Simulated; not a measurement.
# Ba2O6MnW, r2SCAN: a self-consistent calculation at fixed positions

Program: an electronic-structure code (development build), plane waves with its own PAW datasets. The cell is strained, with displaced atoms. It was generated, and needn't be a real material.

## Input

Lengths are in Å, energies in eV and positions fractional. Keys for the starting density, mixing and convergence are left out.

```yaml
crystal:
  lattice:
    - [0.002668, 4.121665, 4.059752]
    - [4.070959, 0.009535, 4.052885]
    - [4.077578, 4.121416, 0.002917]
  atoms:
    - { symbol: Ba, position: [0.240825, 0.255929, 0.256064] }
    - { symbol: Ba, position: [0.761345, 0.7456, 0.750443] }
    - { symbol: O, position: [0.755278, 0.257647, 0.241319] }
    - { symbol: O, position: [0.257298, 0.755027, 0.23352] }
    - { symbol: O, position: [0.256969, 0.761971, 0.742588] }
    - { symbol: O, position: [0.780672, 0.245239, 0.745426] }
    - { symbol: O, position: [0.250933, 0.260945, 0.733372] }
    - { symbol: O, position: [0.751132, 0.747342, 0.260593] }
    - { symbol: Mn, position: [0.002942, 0.995181, 0.001786] }
    - { symbol: W, position: [0.504538, 0.498389, 0.517368] }
kpoints:
  mp_grid: { grid: [4, 4, 4], shift: [0.0, 0.0, 0.0] }
magnetization:
  spin_polarized: false
scf:
  occupations: { method: gaussian, width: 0.0229 }
  lower_state_search: "off"
hamiltonian:
  pseudopotentials: { kind: paw }
  xc: r2scan
basis:
  ecutwfc: 500
```

## Result

- Free energy: -29650.4749 eV per cell, -2965.0475 eV per atom (its zero depends on the PAW datasets)
- Energy extrapolated to zero smearing: -29650.4724 eV per cell
- Valence electrons: 85
- k-points at the start of the run: 36
- Spin: not polarised

Electrons near each atom are the smooth valence density's integral over a sphere (radii in Å: Ba 1.40, O 0.95, Mn 1.40, W 1.40). The spheres may overlap, only waves up to 11 Å⁻¹ are summed, and the values aren't ionic charges.

| Atom | Electrons |
|---|---|
| Ba 1 | 7.39 |
| Ba 2 | 7.39 |
| O 3 | 5.68 |
| O 4 | 5.67 |
| O 5 | 5.72 |
| O 6 | 5.70 |
| O 7 | 5.70 |
| O 8 | 5.71 |
| Mn 9 | 14.93 |
| W 10 | 12.57 |

Long-wave Fourier components of the smooth valence density, as the integral over the cell of the density times exp(-iG·r), in electrons:

| h k l | d, Å | Re | Im |
|---|---|---|---|
| 1 1 1 | 4.718 | 3.84 | 1.17 |
| 1 0 0 | 4.714 | 3.88 | -0.03 |
| 0 0 1 | 4.714 | 1.72 | 0.89 |
| 0 1 0 | 4.704 | 1.96 | 0.28 |
| 1 0 1 | 4.117 | 20.9 | -0.55 |
| 0 1 1 | 4.073 | 20.9 | 0.30 |
| 1 1 0 | 4.055 | 20.9 | -1.85 |
| 1 1 2 | 2.899 | 14.3 | -2.14 |
| 2 1 1 | 2.892 | 14.5 | -0.58 |
| 1 -1 0 | 2.892 | 14.5 | 0.24 |
| 0 1 -1 | 2.885 | 14.4 | 1.34 |
| 1 0 -1 | 2.875 | 14.2 | -0.04 |
| 1 2 1 | 2.872 | 14.3 | 0.13 |
| 2 1 2 | 2.480 | 3.69 | 1.38 |

This state isn't known to be the ground state. Spin polarisation was switched off, and a magnetic state may lie much lower.
